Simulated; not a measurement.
# Pt6Tb2P2, PBE: a self-consistent calculation at fixed positions

Program: an electronic-structure code (development build), plane waves with its own PAW datasets. The cell is a known structure type with other elements put in, then strained and with its atoms displaced. It was generated, and needn't be a real material.

## Input

Lengths are in Å, energies in eV and positions fractional. Keys for the starting density, mixing and convergence are left out.

```yaml
crystal:
  lattice:
    - [5.751046, -0.01337, -0.078507]
    - [-0.01337, 5.314526, 0.011382]
    - [-0.074084, 0.010741, 5.159045]
  atoms:
    - { symbol: Pt, position: [0.051747, 0.522301, 0.124729] }
    - { symbol: Pt, position: [0.485902, 0.020408, 0.840955] }
    - { symbol: Pt, position: [0.240609, 0.201334, 0.519406] }
    - { symbol: Pt, position: [0.253471, 0.732065, 0.508188] }
    - { symbol: Pt, position: [0.729989, 0.777938, 0.473377] }
    - { symbol: Pt, position: [0.743603, 0.28253, 0.538582] }
    - { symbol: Tb, position: [0.000532, 0.008497, 0.031702] }
    - { symbol: Tb, position: [0.496848, 0.521715, 0.992579] }
    - { symbol: P, position: [0.013012, 0.482932, 0.725211] }
    - { symbol: P, position: [0.5147, 0.012063, 0.332533] }
kpoints:
  mp_grid: { grid: [3, 4, 4], shift: [0.5, 0.0, 0.0] }
magnetization:
  spin_polarized: false
scf:
  occupations: { method: fermi_dirac }
  lower_state_search: "off"
hamiltonian:
  pseudopotentials: { kind: paw }
  xc: pbe
basis:
  ecutwfc: 420
```

## Result

- Free energy: -96529.3546 eV per cell, -9652.9355 eV per atom (its zero depends on the PAW datasets)
- Energy extrapolated to zero smearing: -96528.5176 eV per cell
- Valence electrons: 156
- k-points at the start of the run: 26
- Spin: not polarised

Electrons near each atom are the smooth valence density's integral over a sphere (radii in Å: Pt 1.40, Tb 1.40, P 1.39). The spheres may overlap, only waves up to 11 Å⁻¹ are summed, and the values aren't ionic charges.

| Atom | Electrons |
|---|---|
| Pt 1 | 17.59 |
| Pt 2 | 17.53 |
| Pt 3 | 17.75 |
| Pt 4 | 17.59 |
| Pt 5 | 17.70 |
| Pt 6 | 17.64 |
| Tb 7 | 17.05 |
| Tb 8 | 17.07 |
| P 9 | 6.39 |
| P 10 | 7.12 |

Long-wave Fourier components of the smooth valence density, as its integral over the cell times exp(-iG·r), in electrons:

| h k l | d, Å | Re | Im |
|---|---|---|---|
| 1 0 0 | 5.749 | -2.76 | -6.79 |
| 0 1 0 | 5.314 | 2.61 | 1.51 |
| 0 0 1 | 5.157 | -11.7 | 3.78 |
| 1 -1 0 | 3.912 | -4.27 | 2.31 |
| 1 0 -1 | 3.894 | 4.31 | 14.4 |
| 1 1 0 | 3.893 | -2.14 | -0.57 |
| 1 0 1 | 3.787 | 3.76 | -21.3 |
| 0 1 1 | 3.709 | 3.28 | 11.8 |
| 0 1 -1 | 3.693 | -13.7 | -10.2 |
| 1 -1 -1 | 3.150 | 6.56 | 10.4 |
| 1 1 -1 | 3.131 | 6.63 | 6.40 |
| 1 -1 1 | 3.084 | 15.7 | -4.07 |
| 1 1 1 | 3.084 | 15.3 | 5.24 |
| 2 0 0 | 2.875 | 3.00 | -8.93 |

This state isn't known to be the ground state.
